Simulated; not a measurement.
# FeSnAg2S4Tl2Se4Al2, r2SCAN: a self-consistent calculation at fixed positions

Program: an electronic-structure code (development build), plane waves with its own PAW datasets. The cell is a stack of two films. It was generated, and needn't be a real material.

## Input

Lengths are in Å, energies in eV and positions fractional. Keys for the starting density, mixing and convergence are left out.

```yaml
crystal:
  lattice:
    - [5.952999, 0.021251, -0.005549]
    - [2.997522, 5.881966, -0.009777]
    - [-0.010807, -0.013785, 11.506427]
  atoms:
    - { symbol: Fe, position: [0.354756, 0.35103, 0.40184] }
    - { symbol: Sn, position: [0.74696, 0.581472, 0.200912] }
    - { symbol: Ag, position: [0.031085, 0.952516, 0.290495] }
    - { symbol: Ag, position: [0.449919, 0.172697, 0.090274] }
    - { symbol: S, position: [0.340835, 0.865182, 0.142389] }
    - { symbol: S, position: [0.044021, 0.457498, 0.025306] }
    - { symbol: S, position: [0.961422, 0.661133, 0.352146] }
    - { symbol: S, position: [0.662191, 0.243188, 0.248267] }
    - { symbol: Tl, position: [0.713336, 0.19937, 0.628541] }
    - { symbol: Tl, position: [0.233699, 0.211713, 0.619172] }
    - { symbol: Se, position: [0.205786, 0.727555, 0.540175] }
    - { symbol: Se, position: [0.392435, 0.378487, 0.873968] }
    - { symbol: Se, position: [0.741228, 0.687677, 0.710985] }
    - { symbol: Se, position: [0.055211, 0.039699, 0.86555] }
    - { symbol: Al, position: [0.971333, 0.71458, 0.876467] }
    - { symbol: Al, position: [0.454446, 0.727788, 0.878585] }
kpoints:
  mp_grid: { grid: [4, 3, 2], shift: [0.0, 0.0, 0.5] }
magnetization:
  spin_polarized: false
scf:
  occupations: { method: fermi_dirac, width: 0.0356 }
  lower_state_search: "off"
hamiltonian:
  pseudopotentials: { kind: paw }
  xc: r2scan
basis:
  ecutwfc: 500
```

## Result

- Free energy: -75266.3341 eV per cell, -4704.1459 eV per atom (its zero depends on the PAW datasets)
- Energy extrapolated to zero smearing: -75266.3293 eV per cell
- Valence electrons: 188
- k-points at the start of the run: 12
- Spin: not polarised

Electrons near each atom are the smooth valence density's integral over a sphere (radii in Å: Fe 1.40, Sn 1.40, Ag 1.40, S 1.32, Tl 1.40, Se 1.40, Al 1.40). The spheres may overlap, only waves up to 11 Å⁻¹ are summed, and the values aren't ionic charges.

| Atom | Electrons |
|---|---|
| Fe 1 | 15.22 |
| Sn 2 | 12.34 |
| Ag 3 | 18.39 |
| Ag 4 | 18.17 |
| S 5 | 5.42 |
| S 6 | 5.44 |
| S 7 | 5.50 |
| S 8 | 5.56 |
| Tl 9 | 11.21 |
| Tl 10 | 11.22 |
| Se 11 | 14.86 |
| Se 12 | 15.12 |
| Se 13 | 15.02 |
| Se 14 | 15.11 |
| Al 15 | 2.27 |
| Al 16 | 2.01 |

Long-wave Fourier components of the smooth valence density, as its integral over the cell times exp(-iG·r), in electrons:

| h k l | d, Å | Re | Im |
|---|---|---|---|
| 0 0 1 | 11.506 | -3.31 | -2.38 |
| 0 1 0 | 5.871 | 2.53 | -17.0 |
| 0 0 2 | 5.753 | -16.5 | -4.84 |
| 1 1 0 | 5.325 | 5.36 | 25.7 |
| 1 0 0 | 5.294 | -0.17 | -21.7 |
| 0 1 -1 | 5.235 | 4.32 | -9.21 |
| 0 1 1 | 5.225 | 7.65 | -17.4 |
| 1 1 -1 | 4.838 | -19.8 | -7.05 |
| 1 1 1 | 4.827 | -6.44 | -12.5 |
| 1 0 -1 | 4.811 | -10.6 | 5.97 |
| 1 0 1 | 4.809 | -11.9 | 4.92 |
| 0 1 -2 | 4.114 | -9.54 | -10.6 |
| 0 1 2 | 4.104 | -5.03 | -18.8 |
| 1 1 -2 | 3.913 | 15.1 | -4.66 |

This state isn't known to be the ground state.
